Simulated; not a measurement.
# Ge4O12Li8, r2SCAN: a self-consistent calculation at fixed positions

Program: an electronic-structure code (development build), plane waves with its own PAW datasets. The cell is a slab in vacuum. It was generated, and needn't be a real material.

## Input

Lengths are in Å, energies in eV and positions fractional. Keys for the starting density, mixing and convergence are left out.

```yaml
crystal:
  lattice:
    - [4.982327, 0.0, 0.0]
    - [-0.042311, 5.630869, 0.0]
    - [0.0, 0.0, 25.56191495]
  atoms:
    - { symbol: Ge, position: [0.532463, 0.952558, 0.39788771] }
    - { symbol: Ge, position: [0.538075, 0.452197, 0.60050751] }
    - { symbol: Ge, position: [0.946901, 0.596519, 0.40293012] }
    - { symbol: Ge, position: [0.059663, 0.079131, 0.60668825] }
    - { symbol: O, position: [0.143368, 0.866722, 0.40379915] }
    - { symbol: O, position: [0.156698, 0.414744, 0.59990366] }
    - { symbol: O, position: [0.642037, 0.655093, 0.40126077] }
    - { symbol: O, position: [0.647194, 0.102182, 0.59924897] }
    - { symbol: Li, position: [0.970378, 0.172272, 0.46275759] }
    - { symbol: Li, position: [0.998218, 0.632779, 0.65897958] }
    - { symbol: Li, position: [0.519399, 0.367343, 0.33351657] }
    - { symbol: Li, position: [0.551115, 0.921155, 0.53105961] }
    - { symbol: Li, position: [0.996662, 0.050233, 0.33478885] }
    - { symbol: Li, position: [0.012022, 0.610488, 0.53516156] }
    - { symbol: Li, position: [0.456625, 0.408553, 0.46980392] }
    - { symbol: Li, position: [0.483266, 0.952563, 0.66747405] }
    - { symbol: O, position: [0.576567, 0.083758, 0.46058949] }
    - { symbol: O, position: [0.610913, 0.55819, 0.66100616] }
    - { symbol: O, position: [0.123515, 0.420694, 0.34833261] }
    - { symbol: O, position: [0.127302, 0.932682, 0.54339086] }
    - { symbol: O, position: [0.593231, 0.08536, 0.33252595] }
    - { symbol: O, position: [0.623522, 0.581788, 0.54426263] }
    - { symbol: O, position: [0.08544, 0.439352, 0.47396769] }
    - { symbol: O, position: [0.141772, 0.957011, 0.65545745] }
kpoints:
  mp_grid: { grid: [4, 3, 1], shift: [0.5, 0.0, 0.0] }
magnetization:
  spin_polarized: false
scf:
  occupations: { method: fermi_dirac }
  lower_state_search: "off"
hamiltonian:
  pseudopotentials: { kind: paw }
  xc: r2scan
efield:
  axis: 3
  dipole_correction: true
basis:
  ecutwfc: 500
```

## Result

- Free energy: -25684.8939 eV per cell, -1070.2039 eV per atom (its zero depends on the PAW datasets)
- Energy extrapolated to zero smearing: -25684.8937 eV per cell
- Valence electrons: 152
- k-points at the start of the run: 6
- Spin: not polarised

Electrons near each atom are the smooth valence density's integral over a sphere (radii in Å: Ge 1.40, O 0.95, Li 1.40). The spheres may overlap, only waves up to 11 Å⁻¹ are summed, and the values aren't ionic charges.

| Atom | Electrons |
|---|---|
| Ge 1 | 14.13 |
| Ge 2 | 14.64 |
| Ge 3 | 14.70 |
| Ge 4 | 15.02 |
| O 5 | 5.74 |
| O 6 | 5.71 |
| O 7 | 6.04 |
| O 8 | 5.65 |
| Li 9 | 3.95 |
| Li 10 | 3.10 |
| Li 11 | 3.81 |
| Li 12 | 3.18 |
| Li 13 | 2.78 |
| Li 14 | 3.71 |
| Li 15 | 3.29 |
| Li 16 | 3.38 |
| O 17 | 5.70 |
| O 18 | 5.75 |
| O 19 | 5.59 |
| O 20 | 5.66 |
| O 21 | 5.69 |
| O 22 | 5.82 |
| O 23 | 5.66 |
| O 24 | 6.08 |

Long-wave Fourier components of the smooth valence density, as its integral over the cell times exp(-iG·r), in electrons:

| h k l | d, Å | Re | Im |
|---|---|---|---|
| 0 0 1 | 25.562 | -118 | 1.44 |
| 0 0 2 | 12.781 | 39.9 | -2.30 |
| 0 0 3 | 8.521 | 31.8 | 1.84 |
| 0 0 4 | 6.391 | -59.9 | 0.12 |
| 0 1 0 | 5.631 | 1.49 | 0.88 |
| 0 1 1 | 5.499 | 4.67 | -3.71 |
| 0 1 -1 | 5.499 | -4.49 | 0.71 |
| 0 1 2 | 5.153 | -15.8 | 5.00 |
| 0 1 -2 | 5.153 | 9.40 | -0.48 |
| 0 0 5 | 5.112 | 46.0 | -2.48 |
| 1 0 0 | 4.982 | -2.47 | 2.75 |
| 1 0 1 | 4.890 | 6.15 | -1.47 |
| 1 0 -1 | 4.890 | -4.22 | -2.98 |
| 0 1 3 | 4.698 | 24.7 | -3.07 |

This state isn't known to be the ground state.
